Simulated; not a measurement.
# K2OsBr6, a composed functional: a self-consistent calculation at fixed positions

Program: an electronic-structure code (development build), plane waves with its own PAW datasets. The cell is strained, with displaced atoms. It was generated, and needn't be a real material.

## Input

Lengths are in Å, energies in eV and positions fractional. Keys for the starting density, mixing and convergence are left out.

```yaml
crystal:
  lattice:
    - [0.040055, 5.118823, 5.203105]
    - [5.286742, -0.004928, 5.248089]
    - [5.265362, 5.142426, 0.016452]
  atoms:
    - { symbol: K, position: [0.24914, 0.241913, 0.258722] }
    - { symbol: K, position: [0.731571, 0.754175, 0.776694] }
    - { symbol: Os, position: [0.008626, 0.986584, 0.001276] }
    - { symbol: Br, position: [0.76468, 0.216837, 0.264342] }
    - { symbol: Br, position: [0.240607, 0.775523, 0.23117] }
    - { symbol: Br, position: [0.234034, 0.759396, 0.778297] }
    - { symbol: Br, position: [0.749285, 0.243848, 0.767741] }
    - { symbol: Br, position: [0.23983, 0.250551, 0.776246] }
    - { symbol: Br, position: [0.760232, 0.744174, 0.258747] }
kpoints:
  mp_grid: { grid: [3, 3, 3], shift: [0.5, 0.0, 0.0] }
magnetization:
  spin_polarized: false
scf:
  occupations: { method: fermi_dirac }
  lower_state_search: "off"
hamiltonian:
  pseudopotentials: { kind: paw }
  xc: { exchange: r2scan, correlation: pbesol }
basis:
  ecutwfc: 500
```

## Result

- Free energy: -31305.9100 eV per cell, -3478.4344 eV per atom (its zero depends on the PAW datasets)
- Energy extrapolated to zero smearing: -31305.7622 eV per cell
- Valence electrons: 76
- k-points at the start of the run: 14
- Spin: not polarised

Electrons near each atom are the smooth valence density's integral over a sphere (radii in Å: K 1.40, Os 1.40, Br 1.40). The spheres may overlap, only waves up to 11 Å⁻¹ are summed, and the values aren't ionic charges.

| Atom | Electrons |
|---|---|
| K 1 | 7.79 |
| K 2 | 7.79 |
| Os 3 | 14.71 |
| Br 4 | 6.12 |
| Br 5 | 6.22 |
| Br 6 | 6.22 |
| Br 7 | 6.13 |
| Br 8 | 6.11 |
| Br 9 | 6.12 |

Long-wave Fourier components of the smooth valence density, as its integral over the cell times exp(-iG·r), in electrons:

| h k l | d, Å | Re | Im |
|---|---|---|---|
| 0 1 0 | 6.033 | 16.5 | 1.09 |
| 1 1 1 | 6.025 | 14.3 | 0.21 |
| 0 0 1 | 6.001 | 16.8 | -0.37 |
| 1 0 0 | 5.965 | 14.8 | -0.68 |
| 0 1 1 | 5.256 | 9.59 | 1.42 |
| 1 1 0 | 5.217 | 9.24 | -0.28 |
| 1 0 1 | 5.133 | 9.22 | -2.95 |
| 1 2 1 | 3.724 | 14.6 | 0.65 |
| 1 0 -1 | 3.681 | 14.4 | -0.22 |
| 1 1 2 | 3.679 | 14.4 | -1.49 |
| 0 1 -1 | 3.669 | 14.4 | 3.52 |
| 1 -1 0 | 3.666 | 14.6 | -1.22 |
| 2 1 1 | 3.649 | 14.4 | 0.22 |
| 1 2 2 | 3.172 | 9.11 | 1.01 |

This state isn't known to be the ground state.
